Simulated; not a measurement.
# H2Y2C, BLYP: a self-consistent calculation at fixed positions

Program: an electronic-structure code (development build), plane waves with its own PAW datasets. The cell is strained, with displaced atoms. It was generated, and needn't be a real material.

## Input

Lengths are in Å, energies in eV and positions fractional. Keys for the starting density, mixing and convergence are left out.

```yaml
crystal:
  lattice:
    - [1.920124, 3.461574, 0.108807]
    - [-1.860214, 3.426984, -0.059485]
    - [0.276096, 0.046718, 5.904655]
  atoms:
    - { symbol: H, position: [0.324464, 0.332323, 0.625973] }
    - { symbol: H, position: [0.657697, 0.639182, 0.399079] }
    - { symbol: "Y", position: [0.352217, 0.333384, 0.217903] }
    - { symbol: "Y", position: [0.63629, 0.68668, 0.776897] }
    - { symbol: C, position: [0.002753, 0.969557, 0.019829] }
kpoints:
  mp_grid: { grid: [5, 6, 3], shift: [0.5, 0.5, 0.0] }
magnetization:
  spin_polarized: false
scf:
  occupations: { method: fermi_dirac }
  lower_state_search: "off"
hamiltonian:
  pseudopotentials: { kind: paw }
  xc: blyp
basis:
  ecutwfc: 420
```

## Result

- Free energy: -8008.5479 eV per cell, -1601.7096 eV per atom (its zero depends on the PAW datasets)
- Energy extrapolated to zero smearing: -8008.5414 eV per cell
- Valence electrons: 28
- k-points at the start of the run: 45
- Spin: not polarised

Electrons near each atom are the smooth valence density's integral over a sphere (radii in Å: H 0.66, Y 1.40, C 1.06). The spheres may overlap, only waves up to 11 Å⁻¹ are summed, and the values aren't ionic charges.

| Atom | Electrons |
|---|---|
| H 1 | 0.68 |
| H 2 | 0.68 |
| Y 3 | 8.90 |
| Y 4 | 8.85 |
| C 5 | 3.65 |

Long-wave Fourier components of the smooth valence density, as its integral over the cell times exp(-iG·r), in electrons:

| h k l | d, Å | Re | Im |
|---|---|---|---|
| 0 0 1 | 5.886 | 5.50 | -0.33 |
| 1 1 0 | 3.444 | -2.95 | 0.55 |
| 1 0 0 | 3.329 | -5.42 | -0.36 |
| 0 1 0 | 3.282 | -3.40 | 0.79 |
| 1 0 1 | 3.012 | -5.25 | -0.91 |
| 1 1 1 | 2.990 | 10.7 | 0.04 |
| 0 1 -1 | 2.960 | 10.5 | 0.14 |
| 1 1 -1 | 2.954 | -6.23 | 1.52 |
| 0 0 2 | 2.943 | -7.00 | -0.93 |
| 1 0 -1 | 2.796 | 8.32 | 0.34 |
| 0 1 1 | 2.782 | -5.53 | 0.59 |
| 1 0 2 | 2.307 | 2.64 | -0.14 |
| 0 1 -2 | 2.275 | 7.59 | 0.43 |
| 1 1 2 | 2.253 | 7.71 | -0.10 |

This state isn't known to be the ground state.
